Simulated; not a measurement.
# Mg4RhSi2, a composed functional +U: a self-consistent calculation at fixed positions

Program: an electronic-structure code (development build), plane waves with its own PAW datasets. The cell is a crystal's, with a point defect. It was generated, and needn't be a real material.

## Input

Lengths are in Å, energies in eV and positions fractional. Keys for the starting density, mixing and convergence are left out.

```yaml
crystal:
  lattice:
    - [2.22099, 3.778158, -0.052066]
    - [-1.998285, 3.649579, -0.08536]
    - [0.066854, -0.159321, 8.32197]
  atoms:
    - { symbol: Mg, position: [0.3535, 0.315138, 0.610763] }
    - { symbol: Mg, position: [0.653405, 0.615849, 0.094939] }
    - { symbol: Mg, position: [0.301652, 0.420619, 0.96235] }
    - { symbol: Mg, position: [0.705527, 0.651861, 0.389213] }
    - { symbol: Rh, position: [0.368181, 0.338935, 0.299585] }
    - { symbol: Si, position: [0.022645, 0.971791, 0.267259] }
    - { symbol: Si, position: [0.957763, 0.95551, 0.737596] }
kpoints:
  mp_grid: { grid: [5, 5, 2], shift: [0.0, 0.5, 0.0] }
magnetization:
  spin_polarized: false
scf:
  occupations: { method: cold, width: 0.1845 }
  lower_state_search: "off"
hamiltonian:
  pseudopotentials: { kind: paw }
  xc: { exchange: { pbe: 0.46, rpbe: 0.54 }, correlation: pbe }
  hubbard:
    projectors: all-electron-ortho-atomic
    sites: [{ species: Rh, l: d, u_eff: 2.6 }]
basis:
  ecutwfc: 420
```

## Result

- Free energy: -15380.4941 eV per cell, -2197.2134 eV per atom (its zero depends on the PAW datasets)
- Energy extrapolated to zero smearing: -15380.4932 eV per cell
- Valence electrons: 65
- k-points at the start of the run: 26
- Spin: not polarised

Electrons near each atom are the smooth valence density's integral over a sphere (radii in Å: Mg 1.40, Rh 1.40, Si 1.40). The spheres may overlap, only waves up to 11 Å⁻¹ are summed, and the values aren't ionic charges.

| Atom | Electrons |
|---|---|
| Mg 1 | 9.15 |
| Mg 2 | 9.15 |
| Mg 3 | 9.02 |
| Mg 4 | 9.41 |
| Rh 5 | 16.71 |
| Si 6 | 3.58 |
| Si 7 | 3.07 |

Eigenvalues of the Hubbard occupation matrices (for one spin):

- Rh 5 4d: 0.87 0.88 0.89 0.90 0.92

Long-wave Fourier components of the smooth valence density, as its integral over the cell times exp(-iG·r), in electrons:

| h k l | d, Å | Re | Im |
|---|---|---|---|
| 0 0 1 | 8.317 | -3.09 | -18.2 |
| 0 0 2 | 4.158 | -2.07 | 4.17 |
| 1 0 0 | 3.763 | -18.9 | -8.80 |
| 1 1 0 | 3.707 | -10.9 | 13.8 |
| 0 1 0 | 3.571 | -23.2 | -9.02 |
| 1 1 -1 | 3.435 | 8.82 | -6.86 |
| 1 0 -1 | 3.433 | -3.14 | -7.99 |
| 1 0 1 | 3.423 | 6.03 | 7.86 |
| 1 1 1 | 3.338 | 1.43 | 0.55 |
| 0 1 -1 | 3.322 | -5.87 | -4.13 |
| 0 1 1 | 3.242 | -1.36 | 12.4 |
| 1 1 -2 | 2.821 | 1.83 | -2.50 |
| 1 0 -2 | 2.795 | -1.07 | 1.43 |
| 1 0 2 | 2.785 | 0.32 | 3.26 |

This state isn't known to be the ground state.
